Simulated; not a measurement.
# Lu2O8Cr2, PBEsol: a self-consistent calculation at fixed positions

Program: an electronic-structure code (development build), plane waves with its own PAW datasets. The cell is strained, with displaced atoms. It was generated, and needn't be a real material.

## Input

Lengths are in Å, energies in eV and positions fractional. Keys for the starting density, mixing and convergence are left out.

```yaml
crystal:
  lattice:
    - [-3.633263, 3.644064, 3.116609]
    - [3.623305, -3.602818, 3.058551]
    - [3.518974, 3.488529, -3.069842]
  atoms:
    - { symbol: Lu, position: [0.990772, 0.993071, 0.000177] }
    - { symbol: Lu, position: [0.757434, 0.254043, 0.510767] }
    - { symbol: O, position: [0.517454, 0.346177, 0.183511] }
    - { symbol: O, position: [0.07592, 0.388914, 0.316404] }
    - { symbol: O, position: [0.154652, 0.332617, 0.815952] }
    - { symbol: O, position: [0.084852, 0.767321, 0.68958] }
    - { symbol: O, position: [0.236689, 0.904951, 0.308368] }
    - { symbol: O, position: [0.672225, 0.499126, 0.813284] }
    - { symbol: O, position: [0.591953, 0.925157, 0.681247] }
    - { symbol: O, position: [0.652701, 0.835328, 0.180036] }
    - { symbol: Cr, position: [0.50885, 0.5038, 0.001695] }
    - { symbol: Cr, position: [0.244931, 0.74577, 0.495731] }
kpoints:
  mp_grid: { grid: [4, 4, 4], shift: [0.0, 0.0, 0.5] }
magnetization:
  spin_polarized: false
scf:
  occupations: { method: fermi_dirac }
  lower_state_search: "off"
hamiltonian:
  pseudopotentials: { kind: paw }
  xc: pbesol
basis:
  ecutwfc: 420
```

## Result

- Free energy: -40418.1849 eV per cell, -3368.1821 eV per atom (its zero depends on the PAW datasets)
- Energy extrapolated to zero smearing: -40418.0371 eV per cell
- Valence electrons: 126
- k-points at the start of the run: 32
- Spin: not polarised

Electrons near each atom are the smooth valence density's integral over a sphere (radii in Å: Lu 1.40, O 0.95, Cr 1.40). The spheres may overlap, only waves up to 11 Å⁻¹ are summed, and the values aren't ionic charges.

| Atom | Electrons |
|---|---|
| Lu 1 | 22.85 |
| Lu 2 | 22.84 |
| O 3 | 5.78 |
| O 4 | 5.72 |
| O 5 | 5.71 |
| O 6 | 5.71 |
| O 7 | 5.76 |
| O 8 | 5.76 |
| O 9 | 5.75 |
| O 10 | 5.79 |
| Cr 11 | 17.13 |
| Cr 12 | 16.65 |

Long-wave Fourier components of the smooth valence density, as its integral over the cell times exp(-iG·r), in electrons:

| h k l | d, Å | Re | Im |
|---|---|---|---|
| 1 -1 0 | 5.128 | -0.02 | 0.64 |
| 0 0 1 | 4.966 | 0.41 | 1.07 |
| 1 0 0 | 4.698 | 8.13 | 8.80 |
| 1 0 -1 | 4.677 | 7.70 | -6.28 |
| 0 1 0 | 4.664 | 5.80 | -5.30 |
| 0 1 -1 | 4.637 | 6.14 | 8.54 |
| 1 -1 -1 | 3.570 | 64.1 | 0.55 |
| 1 -1 1 | 3.565 | 65.1 | -1.70 |
| 1 1 -1 | 3.087 | 1.04 | 1.58 |
| 2 -1 0 | 2.878 | -0.19 | 0.97 |
| 2 -1 -1 | 2.875 | -0.19 | 1.61 |
| 1 -2 0 | 2.855 | -1.57 | -0.72 |
| 1 -2 1 | 2.847 | 2.46 | -0.10 |
| 1 0 1 | 2.817 | -1.34 | 0.59 |

This state isn't known to be the ground state.
